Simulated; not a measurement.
# ZrCs2F6Ga, PBE: a self-consistent calculation at fixed positions

Program: an electronic-structure code (development build), plane waves with its own PAW datasets. The cell is a known structure type with other elements put in, then strained and with its atoms displaced. It was generated, and needn't be a real material.

## Input

Lengths are in Å, energies in eV and positions fractional. Keys for the starting density, mixing and convergence are left out.

```yaml
crystal:
  lattice:
    - [3.141655, 4.997833, 0.146416]
    - [-3.148134, 5.001573, -0.067097]
    - [0.173776, 0.037272, 5.198913]
  atoms:
    - { symbol: Zr, position: [0.99904, 0.012817, 0.494052] }
    - { symbol: Cs, position: [0.3235, 0.337637, 0.28329] }
    - { symbol: Cs, position: [0.671949, 0.644631, 0.736637] }
    - { symbol: F, position: [0.130528, 0.131967, 0.751124] }
    - { symbol: F, position: [0.723435, 0.137103, 0.769454] }
    - { symbol: F, position: [0.143809, 0.725422, 0.75949] }
    - { symbol: F, position: [0.280188, 0.854621, 0.236985] }
    - { symbol: F, position: [0.863784, 0.870531, 0.223418] }
    - { symbol: F, position: [0.850952, 0.283487, 0.219315] }
    - { symbol: Ga, position: [0.978646, 0.003094, 0.000642] }
kpoints:
  mp_grid: { grid: [4, 4, 4], shift: [0.5, 0.5, 0.5] }
magnetization:
  spin_polarized: false
scf:
  occupations: { method: fermi_dirac }
  lower_state_search: "off"
hamiltonian:
  pseudopotentials: { kind: paw }
  xc: pbe
basis:
  ecutwfc: 420
```

## Result

- Free energy: -24159.1793 eV per cell, -2415.9179 eV per atom (its zero depends on the PAW datasets)
- Energy extrapolated to zero smearing: -24159.0775 eV per cell
- Valence electrons: 85
- k-points at the start of the run: 32
- Spin: not polarised

Electrons near each atom are the smooth valence density's integral over a sphere (radii in Å: Zr 1.40, Cs 1.40, F 0.96, Ga 1.40). The spheres may overlap, only waves up to 11 Å⁻¹ are summed, and the values aren't ionic charges.

| Atom | Electrons |
|---|---|
| Zr 1 | 11.43 |
| Cs 2 | 6.76 |
| Cs 3 | 6.75 |
| F 4 | 6.87 |
| F 5 | 6.82 |
| F 6 | 6.78 |
| F 7 | 6.80 |
| F 8 | 6.90 |
| F 9 | 6.80 |
| Ga 10 | 14.23 |

Long-wave Fourier components of the smooth valence density, as its integral over the cell times exp(-iG·r), in electrons:

| h k l | d, Å | Re | Im |
|---|---|---|---|
| 0 1 0 | 5.322 | 28.1 | -1.12 |
| 1 0 0 | 5.313 | 29.0 | 1.74 |
| 0 0 1 | 5.190 | 4.18 | -0.12 |
| 1 1 0 | 4.999 | 30.3 | 0.18 |
| 1 0 1 | 3.839 | 2.96 | 3.48 |
| 0 1 -1 | 3.810 | 5.33 | 0.93 |
| 1 1 1 | 3.628 | 6.07 | 2.04 |
| 0 1 1 | 3.628 | 3.88 | 0.41 |
| 1 0 -1 | 3.597 | 5.00 | 3.13 |
| 1 1 -1 | 3.573 | 3.77 | 1.48 |
| 1 -1 0 | 3.140 | 13.3 | 1.88 |
| 1 2 0 | 2.946 | 13.3 | 1.43 |
| 2 1 0 | 2.941 | 13.0 | 2.02 |
| 1 -1 1 | 2.770 | 1.58 | 1.43 |

This state isn't known to be the ground state.
